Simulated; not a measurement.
# Cs2Br2, PBE: a self-consistent calculation at fixed positions

Program: an electronic-structure code (development build), plane waves with its own PAW datasets. The cell is strained, with displaced atoms. It was generated, and needn't be a real material.

## Input

Lengths are in Å, energies in eV and positions fractional. Keys for the starting density, mixing and convergence are left out.

```yaml
crystal:
  lattice:
    - [4.266185, -0.086156, -4.149075]
    - [0.032567, 4.062232, 0.118723]
    - [4.37495, 0.151291, 4.257839]
  atoms:
    - { symbol: Cs, position: [0.980808, 0.97224, 0.005417] }
    - { symbol: Cs, position: [0.525304, 0.018691, 0.503772] }
    - { symbol: Br, position: [0.000132, 0.5595, 0.494988] }
    - { symbol: Br, position: [0.470761, 0.522643, 0.991376] }
kpoints:
  mp_grid: { grid: [3, 5, 3], shift: [0.5, 0.5, 0.5] }
magnetization:
  spin_polarized: false
scf:
  occupations: { method: gaussian, width: 0.2487 }
  lower_state_search: "off"
hamiltonian:
  pseudopotentials: { kind: paw }
  xc: pbe
basis:
  ecutwfc: 420
```

## Result

- Free energy: -16914.6799 eV per cell, -4228.6700 eV per atom (its zero depends on the PAW datasets)
- Energy extrapolated to zero smearing: -16914.6799 eV per cell
- Valence electrons: 32
- k-points at the start of the run: 23
- Spin: not polarised

Electrons near each atom are the smooth valence density's integral over a sphere (radii in Å: Cs 1.40, Br 1.40). The spheres may overlap, only waves up to 11 Å⁻¹ are summed, and the values aren't ionic charges.

| Atom | Electrons |
|---|---|
| Cs 1 | 6.70 |
| Cs 2 | 6.70 |
| Br 3 | 6.11 |
| Br 4 | 6.11 |

Long-wave Fourier components of the smooth valence density, as its integral over the cell times exp(-iG·r), in electrons:

| h k l | d, Å | Re | Im |
|---|---|---|---|
| 0 0 1 | 6.096 | -0.01 | 0.07 |
| 1 0 0 | 5.947 | 0.13 | 0.76 |
| 1 0 1 | 4.319 | 0.71 | -1.75 |
| 1 0 -1 | 4.197 | 0.57 | -0.35 |
| 0 1 0 | 4.057 | 0.84 | 2.53 |
| 0 1 1 | 3.461 | -0.20 | 0.17 |
| 1 -1 0 | 3.400 | 0.06 | -0.21 |
| 1 1 0 | 3.305 | 0.21 | 3.41 |
| 0 1 -1 | 3.300 | -0.27 | 0.39 |
| 0 0 2 | 3.048 | 12.1 | 0.17 |
| 1 -1 -1 | 3.004 | 11.5 | 1.65 |
| 1 1 1 | 2.979 | 11.2 | -0.80 |
| 2 0 0 | 2.973 | 11.1 | 0.81 |
| 1 -1 1 | 2.936 | 10.8 | 1.70 |

This state isn't known to be the ground state.
